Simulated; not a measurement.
# C4Nd2, PBE: a self-consistent calculation at fixed positions

Program: an electronic-structure code (development build), plane waves with its own PAW datasets. The cell is strained, with displaced atoms. It was generated, and needn't be a real material.

## Input

Lengths are in Å, energies in eV and positions fractional. Keys for the starting density, mixing and convergence are left out.

```yaml
crystal:
  lattice:
    - [-1.879848, 5.709686, 3.124177]
    - [3.591157, -0.03521, -0.037608]
    - [1.809429, 1.898831, -3.158388]
  atoms:
    - { symbol: C, position: [0.197391, 0.407328, 0.400854] }
    - { symbol: C, position: [0.694259, 0.416194, 0.898658] }
    - { symbol: C, position: [0.299478, 0.620882, 0.090699] }
    - { symbol: C, position: [0.795574, 0.604778, 0.583586] }
    - { symbol: Nd, position: [0.990801, 4.2e-05, 0.998455] }
    - { symbol: Nd, position: [0.499887, 0.985749, 0.494482] }
kpoints:
  mp_grid: { grid: [3, 6, 5], shift: [0.0, 0.0, 0.5] }
magnetization:
  spin_polarized: false
scf:
  occupations: { method: fermi_dirac }
  lower_state_search: "off"
hamiltonian:
  pseudopotentials: { kind: paw }
  xc: pbe
basis:
  ecutwfc: 420
```

## Result

- Free energy: -15663.8605 eV per cell, -2610.6434 eV per atom (its zero depends on the PAW datasets)
- Energy extrapolated to zero smearing: -15663.4173 eV per cell
- Valence electrons: 44
- k-points at the start of the run: 46
- Spin: not polarised

Electrons near each atom are the smooth valence density's integral over a sphere (radii in Å: C 1.06, Nd 1.40). The spheres may overlap, only waves up to 11 Å⁻¹ are summed, and the values aren't ionic charges.

| Atom | Electrons |
|---|---|
| C 1 | 4.24 |
| C 2 | 4.23 |
| C 3 | 4.24 |
| C 4 | 4.23 |
| Nd 5 | 11.59 |
| Nd 6 | 11.60 |

Long-wave Fourier components of the smooth valence density, as its integral over the cell times exp(-iG·r), in electrons:

| h k l | d, Å | Re | Im |
|---|---|---|---|
| 1 0 0 | 6.475 | -0.17 | 0.67 |
| 0 0 1 | 3.674 | -0.09 | -0.28 |
| 1 0 1 | 3.264 | 6.35 | 0.24 |
| 2 0 0 | 3.237 | 6.08 | 0.49 |
| 1 -1 0 | 3.154 | 0.03 | 0.92 |
| 1 -1 -1 | 3.143 | 6.06 | -0.97 |
| 0 1 1 | 3.138 | 0.31 | -0.64 |
| 1 0 -1 | 3.130 | 15.9 | 0.05 |
| 0 1 0 | 3.087 | 5.69 | 1.22 |
| 2 -1 0 | 2.636 | 19.1 | 1.14 |
| 2 -1 -1 | 2.593 | -0.03 | 1.53 |
| 1 1 1 | 2.586 | 18.5 | 0.88 |
| 1 1 0 | 2.524 | 0.10 | -0.44 |
| 2 0 1 | 2.490 | 0.23 | 0.50 |

This state isn't known to be the ground state.
